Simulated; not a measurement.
# BH3, r2SCAN: a self-consistent calculation at fixed positions

Program: an electronic-structure code (development build), plane waves with its own PAW datasets. The system is an isolated atom, molecule or cluster in a periodic box.

## Input

Lengths are in Å, energies in eV and positions fractional. Keys for the starting density, mixing and convergence are left out.

```yaml
crystal:
  lattice:
    - [8.769335, 0.0, 0.0]
    - [0.0, 8.250477, 0.0]
    - [0.0, 0.0, 8.773809]
  atoms:
    - { symbol: B, position: [0.499628998, 0.506361859, 0.503934583] }
    - { symbol: H, position: [0.531537671, 0.425354558, 0.600016572] }
    - { symbol: H, position: [0.400187482, 0.574645442, 0.495182031] }
    - { symbol: H, position: [0.599812518, 0.525846406, 0.399983428] }
kpoints:
  mp_grid: { grid: [1, 1, 1], shift: [0.0, 0.0, 0.0] }
magnetization:
  spin_polarized: false
scf:
  occupations: { method: fermi_dirac, width: 0.0128 }
  lower_state_search: "off"
hamiltonian:
  pseudopotentials: { kind: paw }
  xc: r2scan
basis:
  ecutwfc: 500
```

## Result

- Free energy: -202.9295 eV per cell, -50.7324 eV per atom (its zero depends on the PAW datasets)
- Energy extrapolated to zero smearing: -202.9295 eV per cell
- Valence electrons: 6
- k-points at the start of the run: 1
- Spin: not polarised

Electrons near each atom are the smooth valence density's integral over a sphere (radii in Å: B 1.15, H 0.66). The spheres may overlap, only waves up to 11 Å⁻¹ are summed, and the values aren't ionic charges.

| Atom | Electrons |
|---|---|
| B 1 | 3.31 |
| H 2 | 0.87 |
| H 3 | 0.94 |
| H 4 | 0.74 |

Long-wave Fourier components of the smooth valence density, as its integral over the cell times exp(-iG·r), in electrons:

| h k l | d, Å | Re | Im |
|---|---|---|---|
| 0 0 1 | 8.774 | -5.20 | 0.02 |
| 1 0 0 | 8.769 | -5.18 | 0.21 |
| 0 1 0 | 8.251 | -5.34 | 0.27 |
| 1 0 1 | 6.202 | 4.74 | -0.18 |
| 1 0 -1 | 6.202 | 4.25 | 0.06 |
| 0 1 1 | 6.011 | 5.05 | -0.28 |
| 0 1 -1 | 6.011 | 4.22 | -0.32 |
| 1 1 0 | 6.009 | 4.91 | -0.38 |
| 1 -1 0 | 6.009 | 4.33 | -0.07 |
| 1 1 1 | 4.958 | -4.90 | 0.44 |
| 1 1 -1 | 4.958 | -3.69 | 0.13 |
| 1 -1 1 | 4.958 | -3.60 | -0.12 |
| 1 -1 -1 | 4.958 | -3.87 | -0.09 |
| 0 0 2 | 4.387 | 3.37 | -0.05 |

This state isn't known to be the ground state.
